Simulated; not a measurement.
# Zr4O8, r2SCAN: a self-consistent calculation at fixed positions

Program: an electronic-structure code (development build), plane waves with its own PAW datasets. The cell matches entry 2108452 of the Crystallography Open Database, at 0.964 times its volume per atom.

## Input

Lengths are in Å, energies in eV and positions fractional. Keys for the starting density, mixing and convergence are left out.

```yaml
crystal:
  lattice:
    - [5.0623387, 0.0, 0.0]
    - [0.0, 5.14517676, 0.0]
    - [-0.82077347, 0.0, 5.15422621]
  atoms:
    - { symbol: Zr, position: [0.2759, 0.0378, 0.2102] }
    - { symbol: Zr, position: [0.7241, 0.5378, 0.2898] }
    - { symbol: Zr, position: [0.7241, 0.9622, 0.7898] }
    - { symbol: Zr, position: [0.2759, 0.4622, 0.7102] }
    - { symbol: O, position: [0.0727, 0.34, 0.3382] }
    - { symbol: O, position: [0.9273, 0.84, 0.1618] }
    - { symbol: O, position: [0.9273, 0.66, 0.6618] }
    - { symbol: O, position: [0.0727, 0.16, 0.8382] }
    - { symbol: O, position: [0.4486, 0.7587, 0.4823] }
    - { symbol: O, position: [0.5514, 0.2587, 0.0177] }
    - { symbol: O, position: [0.5514, 0.2413, 0.5177] }
    - { symbol: O, position: [0.4486, 0.7413, 0.9823] }
kpoints:
  mp_grid: { grid: [4, 4, 4], shift: [0.0, 0.0, 0.0] }
magnetization:
  spin_polarized: false
scf:
  occupations: { method: cold, width: 0.0121 }
  lower_state_search: "off"
hamiltonian:
  pseudopotentials: { kind: paw }
  xc: r2scan
basis:
  ecutwfc: 500
```

## Result

- Free energy: -21352.6253 eV per cell, -1779.3854 eV per atom (its zero depends on the PAW datasets)
- Energy extrapolated to zero smearing: -21352.6253 eV per cell
- Valence electrons: 96
- k-points at the start of the run: 30
- Spin: not polarised

Electrons near each atom are the smooth valence density's integral over a sphere (radii in Å: Zr 1.40, O 0.95). The spheres may overlap, only waves up to 11 Å⁻¹ are summed, and the values aren't ionic charges.

| Atom | Electrons |
|---|---|
| Zr 1 | 10.44 |
| Zr 2 | 10.44 |
| Zr 3 | 10.44 |
| Zr 4 | 10.44 |
| O 5 | 5.87 |
| O 6 | 5.87 |
| O 7 | 5.87 |
| O 8 | 5.87 |
| O 9 | 5.86 |
| O 10 | 5.86 |
| O 11 | 5.86 |
| O 12 | 5.86 |

Long-wave Fourier components of the smooth valence density, as its integral over the cell times exp(-iG·r), in electrons:

| h k l | d, Å | Re | Im |
|---|---|---|---|
| 1 0 0 | 4.999 | -6.69 | 0.00 |
| 0 1 1 | 3.641 | 11.4 | 0.00 |
| 0 1 -1 | 3.641 | 11.4 | 0.00 |
| 1 1 0 | 3.586 | -7.56 | 0.00 |
| 1 -1 0 | 3.586 | 7.56 | 0.00 |
| 1 1 -1 | 3.112 | 23.6 | 0.00 |
| 1 -1 -1 | 3.112 | 23.6 | 0.00 |
| 1 1 1 | 2.799 | -12.0 | 0.00 |
| 1 -1 1 | 2.799 | -12.0 | 0.00 |
| 0 0 2 | 2.577 | -8.47 | 0.00 |
| 0 2 0 | 2.573 | -6.13 | 0.00 |
| 2 0 0 | 2.500 | 4.91 | 0.00 |
| 1 0 -2 | 2.453 | -16.9 | 0.00 |
| 0 1 2 | 2.304 | 6.03 | 0.00 |

This state isn't known to be the ground state.
